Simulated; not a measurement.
# Yb2As2Re2F2, a composed functional: a self-consistent calculation at fixed positions

Program: an electronic-structure code (development build), plane waves with its own PAW datasets. The cell is a known structure type with other elements put in, at an estimated volume. It was generated, and needn't be a real material.

## Input

Lengths are in Å, energies in eV and positions fractional. Keys for the starting density, mixing and convergence are left out.

```yaml
crystal:
  lattice:
    - [3.986175, 0.0, 0.0]
    - [0.0, 3.986175, 0.0]
    - [0.0, 0.0, 8.783886]
  atoms:
    - { symbol: Yb, position: [0.5, 0.0, 0.34531] }
    - { symbol: Yb, position: [0.0, 0.5, 0.65469] }
    - { symbol: As, position: [0.0, 0.5, 0.1684] }
    - { symbol: As, position: [0.5, 0.0, 0.8316] }
    - { symbol: Re, position: [0.0, 0.0, 0.0] }
    - { symbol: Re, position: [0.5, 0.5, 0.0] }
    - { symbol: F, position: [0.5, 0.5, 0.5] }
    - { symbol: F, position: [0.0, 0.0, 0.5] }
kpoints:
  mp_grid: { grid: [5, 5, 2], shift: [0.5, 0.5, 0.0] }
magnetization:
  spin_polarized: false
scf:
  occupations: { method: fermi_dirac }
  lower_state_search: standard
hamiltonian:
  pseudopotentials: { kind: paw }
  xc: { exchange: r2scan, correlation: pbe }
basis:
  ecutwfc: 500
```

## Result

- Free energy: -60720.3574 eV per cell, -7590.0447 eV per atom (its zero depends on the PAW datasets)
- Energy extrapolated to zero smearing: -60720.2266 eV per cell
- Valence electrons: 122
- k-points at the start of the run: 12
- Spin: not polarised

Electrons near each atom are the smooth valence density's integral over a sphere (radii in Å: Yb 1.40, As 1.40, Re 1.40, F 0.96). The spheres may overlap, only waves up to 11 Å⁻¹ are summed, and the values aren't ionic charges.

| Atom | Electrons |
|---|---|
| Yb 1 | 21.97 |
| Yb 2 | 21.97 |
| As 3 | 14.64 |
| As 4 | 14.64 |
| Re 5 | 13.88 |
| Re 6 | 13.88 |
| F 7 | 6.78 |
| F 8 | 6.78 |

Long-wave Fourier components of the smooth valence density, as its integral over the cell times exp(-iG·r), in electrons:

| h k l | d, Å | Re | Im |
|---|---|---|---|
| 0 0 1 | 8.784 | 2.68 | 0.00 |
| 0 0 2 | 4.392 | 7.82 | 0.00 |
| 0 1 1 | 3.630 | 0.00 | -10.3 |
| 0 1 -1 | 3.630 | 0.00 | 10.3 |
| 1 0 1 | 3.630 | 0.00 | 10.3 |
| 1 0 -1 | 3.630 | 0.00 | -10.3 |
| 0 1 2 | 2.952 | 0.00 | 47.3 |
| 0 1 -2 | 2.952 | 0.00 | -47.3 |
| 1 0 2 | 2.952 | 0.00 | -47.3 |
| 1 0 -2 | 2.952 | 0.00 | 47.3 |
| 0 0 3 | 2.928 | 17.1 | 0.00 |
| 1 1 0 | 2.819 | -25.2 | 0.00 |
| 1 -1 0 | 2.819 | -25.2 | 0.00 |
| 1 1 1 | 2.684 | 12.4 | 0.00 |

This state isn't known to be the ground state.
